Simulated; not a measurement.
# As4Br12Be, r2SCAN: a self-consistent calculation at fixed positions

Program: an electronic-structure code (development build), plane waves with its own PAW datasets. The cell is a crystal's, with a point defect. It was generated, and needn't be a real material.

## Input

Lengths are in Å, energies in eV and positions fractional. Keys for the starting density, mixing and convergence are left out.

```yaml
crystal:
  lattice:
    - [10.087094, -0.024201, -0.081048]
    - [-0.028779, 12.284357, -0.09235]
    - [-0.034415, -0.032977, 4.351488]
  atoms:
    - { symbol: As, position: [0.307489, 0.221284, 0.991529] }
    - { symbol: As, position: [0.199907, 0.788444, 0.479234] }
    - { symbol: As, position: [0.808804, 0.283075, 0.023218] }
    - { symbol: As, position: [0.698167, 0.715076, 0.506464] }
    - { symbol: Br, position: [0.814, 0.127263, 0.245167] }
    - { symbol: Br, position: [0.688116, 0.874472, 0.780943] }
    - { symbol: Br, position: [0.308623, 0.371778, 0.734783] }
    - { symbol: Br, position: [0.182427, 0.62183, 0.233122] }
    - { symbol: Br, position: [0.129004, 0.134941, 0.718145] }
    - { symbol: Br, position: [0.375697, 0.871916, 0.246065] }
    - { symbol: Br, position: [0.629077, 0.373123, 0.266328] }
    - { symbol: Br, position: [0.849086, 0.636366, 0.772942] }
    - { symbol: Br, position: [0.473014, 0.118257, 0.728609] }
    - { symbol: Br, position: [0.023297, 0.883905, 0.24449] }
    - { symbol: Br, position: [0.979264, 0.386366, 0.248833] }
    - { symbol: Br, position: [0.528915, 0.621064, 0.724916] }
    - { symbol: Be, position: [0.684036, 0.463312, 0.776407] }
kpoints:
  mp_grid: { grid: [2, 2, 4], shift: [0.0, 0.5, 0.0] }
magnetization:
  spin_polarized: false
scf:
  occupations: { method: fermi_dirac, width: 0.1047 }
  lower_state_search: "off"
hamiltonian:
  pseudopotentials: { kind: paw }
  xc: r2scan
basis:
  ecutwfc: 500
```

## Result

- Free energy: -53068.5905 eV per cell, -3121.6818 eV per atom (its zero depends on the PAW datasets)
- Energy extrapolated to zero smearing: -53068.4829 eV per cell
- Valence electrons: 146
- k-points at the start of the run: 8
- Spin: not polarised

Electrons near each atom are the smooth valence density's integral over a sphere (radii in Å: As 1.40, Br 1.40, Be 1.31). The spheres may overlap, only waves up to 11 Å⁻¹ are summed, and the values aren't ionic charges.

| Atom | Electrons |
|---|---|
| As 1 | 14.09 |
| As 2 | 14.04 |
| As 3 | 14.24 |
| As 4 | 14.37 |
| Br 5 | 6.24 |
| Br 6 | 6.13 |
| Br 7 | 6.23 |
| Br 8 | 6.12 |
| Br 9 | 6.08 |
| Br 10 | 6.11 |
| Br 11 | 6.15 |
| Br 12 | 6.27 |
| Br 13 | 6.08 |
| Br 14 | 6.08 |
| Br 15 | 6.11 |
| Br 16 | 6.19 |
| Be 17 | 1.38 |

Long-wave Fourier components of the smooth valence density, as its integral over the cell times exp(-iG·r), in electrons:

| h k l | d, Å | Re | Im |
|---|---|---|---|
| 0 1 0 | 12.283 | -1.78 | -0.70 |
| 1 0 0 | 10.086 | -0.95 | 2.13 |
| 1 -1 0 | 7.814 | 1.72 | -10.9 |
| 1 1 0 | 7.776 | -0.55 | -12.4 |
| 0 2 0 | 6.142 | -46.9 | 1.92 |
| 1 -2 0 | 5.257 | -1.79 | -4.79 |
| 1 2 0 | 5.234 | 1.57 | 6.22 |
| 2 0 0 | 5.043 | -36.6 | 0.13 |
| 2 -1 0 | 4.673 | -28.1 | 3.19 |
| 2 1 0 | 4.657 | 31.7 | 0.18 |
| 0 0 1 | 4.351 | -0.53 | -1.48 |
| 0 1 -1 | 4.121 | -0.77 | -42.2 |
| 0 3 0 | 4.094 | -0.68 | 0.88 |
| 0 1 1 | 4.082 | -0.22 | -43.1 |

This state isn't known to be the ground state.
